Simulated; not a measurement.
# Zn2C2O6, r2SCAN: a self-consistent calculation at fixed positions

Program: an electronic-structure code (development build), plane waves with its own PAW datasets. The cell is disordered. It was generated, and needn't be a real material.

## Input

Lengths are in Å, energies in eV and positions fractional. Keys for the starting density, mixing and convergence are left out.

```yaml
crystal:
  lattice:
    - [4.601458, -0.49138, -0.381836]
    - [0.723421, 4.472247, 0.594401]
    - [0.072787, 0.204662, 4.707589]
  atoms:
    - { symbol: Zn, position: [0.371702, 0.545258, 0.063247] }
    - { symbol: Zn, position: [0.882909, 0.303814, 0.874165] }
    - { symbol: C, position: [0.602589, 0.969524, 0.177276] }
    - { symbol: C, position: [0.093969, 0.133275, 0.384492] }
    - { symbol: O, position: [0.380302, 0.451714, 0.59314] }
    - { symbol: O, position: [0.686196, 0.26691, 0.421477] }
    - { symbol: O, position: [0.904381, 0.644799, 0.18875] }
    - { symbol: O, position: [0.694309, 0.855323, 0.748031] }
    - { symbol: O, position: [0.335245, 0.063428, 0.818346] }
    - { symbol: O, position: [0.078488, 0.739012, 0.642933] }
kpoints:
  mp_grid: { grid: [4, 4, 4], shift: [0.0, 0.0, 0.0] }
magnetization:
  spin_polarized: false
scf:
  occupations: { method: cold, width: 0.207 }
  lower_state_search: "off"
hamiltonian:
  pseudopotentials: { kind: paw }
  xc: r2scan
basis:
  ecutwfc: 500
```

## Result

- Free energy: -10533.9687 eV per cell, -1053.3969 eV per atom (its zero depends on the PAW datasets)
- Energy extrapolated to zero smearing: -10533.9673 eV per cell
- Valence electrons: 68
- k-points at the start of the run: 36
- Spin: not polarised

Electrons near each atom are the smooth valence density's integral over a sphere (radii in Å: Zn 1.40, C 1.06, O 0.95). The spheres may overlap, only waves up to 11 Å⁻¹ are summed, and the values aren't ionic charges.

| Atom | Electrons |
|---|---|
| Zn 1 | 10.91 |
| Zn 2 | 10.94 |
| C 3 | 3.10 |
| C 4 | 2.97 |
| O 5 | 5.35 |
| O 6 | 5.40 |
| O 7 | 5.39 |
| O 8 | 5.31 |
| O 9 | 5.36 |
| O 10 | 5.34 |

Long-wave Fourier components of the smooth valence density, as the integral over the cell of the density times exp(-iG·r), in electrons:

| h k l | d, Å | Re | Im |
|---|---|---|---|
| 0 0 1 | 4.625 | 7.15 | 8.09 |
| 1 0 0 | 4.624 | -0.80 | 1.82 |
| 0 1 0 | 4.492 | -8.98 | -3.36 |
| 0 1 1 | 3.555 | -2.57 | 5.91 |
| 1 0 -1 | 3.410 | -1.76 | -2.86 |
| 1 1 0 | 3.316 | 5.25 | 4.52 |
| 1 0 1 | 3.146 | 0.05 | 1.58 |
| 1 -1 0 | 3.135 | -3.75 | 4.67 |
| 0 1 -1 | 2.968 | -7.15 | -4.26 |
| 1 -1 -1 | 2.842 | -1.14 | 11.3 |
| 1 1 1 | 2.795 | 2.79 | -8.39 |
| 1 1 -1 | 2.605 | -4.95 | -4.73 |
| 1 -1 1 | 2.403 | -3.21 | 5.48 |
| 0 0 2 | 2.312 | -1.54 | -1.26 |

This state isn't known to be the ground state.
